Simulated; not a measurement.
# ScBi, a composed functional: a self-consistent calculation at fixed positions

Program: an electronic-structure code (development build), plane waves with its own PAW datasets. The cell is a known structure type with other elements put in, at an estimated volume. It was generated, and needn't be a real material.

## Input

Lengths are in Å, energies in eV and positions fractional. Keys for the starting density, mixing and convergence are left out.

```yaml
crystal:
  lattice:
    - [3.697765, 0.0, 0.0]
    - [0.0, 3.697765, 0.0]
    - [0.0, 0.0, 3.697765]
  atoms:
    - { symbol: Sc, position: [0.5, 0.5, 0.5] }
    - { symbol: Bi, position: [0.0, 0.0, 0.0] }
kpoints:
  mp_grid: { grid: [3, 3, 3], shift: [0, 0, 0] }
magnetization:
  spin_polarized: false
scf:
  occupations: { method: fermi_dirac }
hamiltonian:
  pseudopotentials: { kind: paw }
  xc:
    exchange: pbe
    correlation: pbe
    exx: { coeff: 0.214, omega: 0.329 }
basis:
  ecutwfc: 420
```

## Result

The hybrid ran on the mesh above. Its free energy and density were then corrected to a 5×5×5 mesh, by adding the change that a PBE run showed between the two meshes.

- Free energy: -14536.5397 eV per cell, -7268.2698 eV per atom (its zero depends on the PAW datasets)
- Valence electrons: 26
- k-points at the start of the run: 4
- Spin: not polarised

Electrons near each atom are the smooth valence density's integral over a sphere (radii in Å: Sc 1.40, Bi 1.40). The spheres may overlap, only waves up to 11 Å⁻¹ are summed, and the values aren't ionic charges.

| Atom | Electrons |
|---|---|
| Sc 1 | 9.37 |
| Bi 2 | 12.99 |

Long-wave Fourier components of the smooth valence density, as its integral over the cell times exp(-iG·r), in electrons:

| h k l | d, Å | Re | Im |
|---|---|---|---|
| 0 0 1 | 3.698 | 2.36 | 0.00 |
| 0 1 0 | 3.698 | 2.36 | 0.00 |
| 1 0 0 | 3.698 | 2.36 | 0.00 |
| 0 1 1 | 2.615 | 12.2 | 0.00 |
| 0 1 -1 | 2.615 | 12.2 | 0.00 |
| 1 0 1 | 2.615 | 12.2 | 0.00 |
| 1 0 -1 | 2.615 | 12.2 | 0.00 |
| 1 1 0 | 2.615 | 12.2 | 0.00 |
| 1 -1 0 | 2.615 | 12.2 | 0.00 |
| 1 1 1 | 2.135 | 0.41 | 0.00 |
| 1 1 -1 | 2.135 | 0.41 | 0.00 |
| 1 -1 1 | 2.135 | 0.41 | 0.00 |
| 1 -1 -1 | 2.135 | 0.41 | 0.00 |
| 0 0 2 | 1.849 | 7.31 | 0.00 |

This state isn't known to be the ground state.
